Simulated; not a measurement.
# RuTe2, PBE: a self-consistent calculation at fixed positions

Program: an electronic-structure code (development build), plane waves with its own PAW datasets. The cell is a known structure type with other elements put in, then strained and with its atoms displaced. It was generated, and needn't be a real material.

## Input

Lengths are in Å, energies in eV and positions fractional. Keys for the starting density, mixing and convergence are left out.

```yaml
crystal:
  lattice:
    - [3.59649, -0.021754, -0.07722]
    - [-1.817085, 3.088448, 0.052585]
    - [-1.934248, 1.063842, 5.990801]
  atoms:
    - { symbol: Ru, position: [0.990296, 0.013823, 0.991673] }
    - { symbol: Te, position: [0.22056, 0.728198, 0.736536] }
    - { symbol: Te, position: [0.696191, 0.181686, 0.233014] }
kpoints:
  mp_grid: { grid: [6, 6, 3], shift: [0.5, 0.5, 0.0] }
magnetization:
  spin_polarized: false
scf:
  occupations: { method: fermi_dirac }
  lower_state_search: "off"
hamiltonian:
  pseudopotentials: { kind: paw }
  xc: pbe
basis:
  ecutwfc: 420
```

## Result

- Free energy: -19837.8284 eV per cell, -6612.6095 eV per atom (its zero depends on the PAW datasets)
- Energy extrapolated to zero smearing: -19837.7898 eV per cell
- Valence electrons: 48
- k-points at the start of the run: 54
- Spin: not polarised

Electrons near each atom are the smooth valence density's integral over a sphere (radii in Å: Ru 1.40, Te 1.40). The spheres may overlap, only waves up to 11 Å⁻¹ are summed, and the values aren't ionic charges.

| Atom | Electrons |
|---|---|
| Ru 1 | 15.75 |
| Te 2 | 14.28 |
| Te 3 | 14.36 |

Long-wave Fourier components of the smooth valence density, as its integral over the cell times exp(-iG·r), in electrons:

| h k l | d, Å | Re | Im |
|---|---|---|---|
| 0 0 1 | 5.943 | 14.2 | 0.76 |
| 1 -1 -1 | 3.095 | 8.44 | 1.15 |
| 0 1 0 | 3.028 | 12.4 | -0.12 |
| 1 0 0 | 3.026 | 8.42 | 0.21 |
| 0 0 2 | 2.972 | -8.56 | -2.52 |
| 1 0 -1 | 2.947 | -8.63 | -2.98 |
| 0 1 1 | 2.917 | -7.35 | -7.06 |
| 1 -1 0 | 2.907 | -8.87 | 1.80 |
| 1 -1 -2 | 2.608 | 24.3 | -3.06 |
| 0 1 -1 | 2.522 | 23.4 | 1.77 |
| 1 0 1 | 2.500 | 22.5 | 6.32 |
| 1 0 -2 | 2.373 | 8.30 | -0.30 |
| 0 1 2 | 2.340 | 5.18 | -1.04 |
| 1 -1 1 | 2.301 | 7.87 | 1.50 |

This state isn't known to be the ground state.
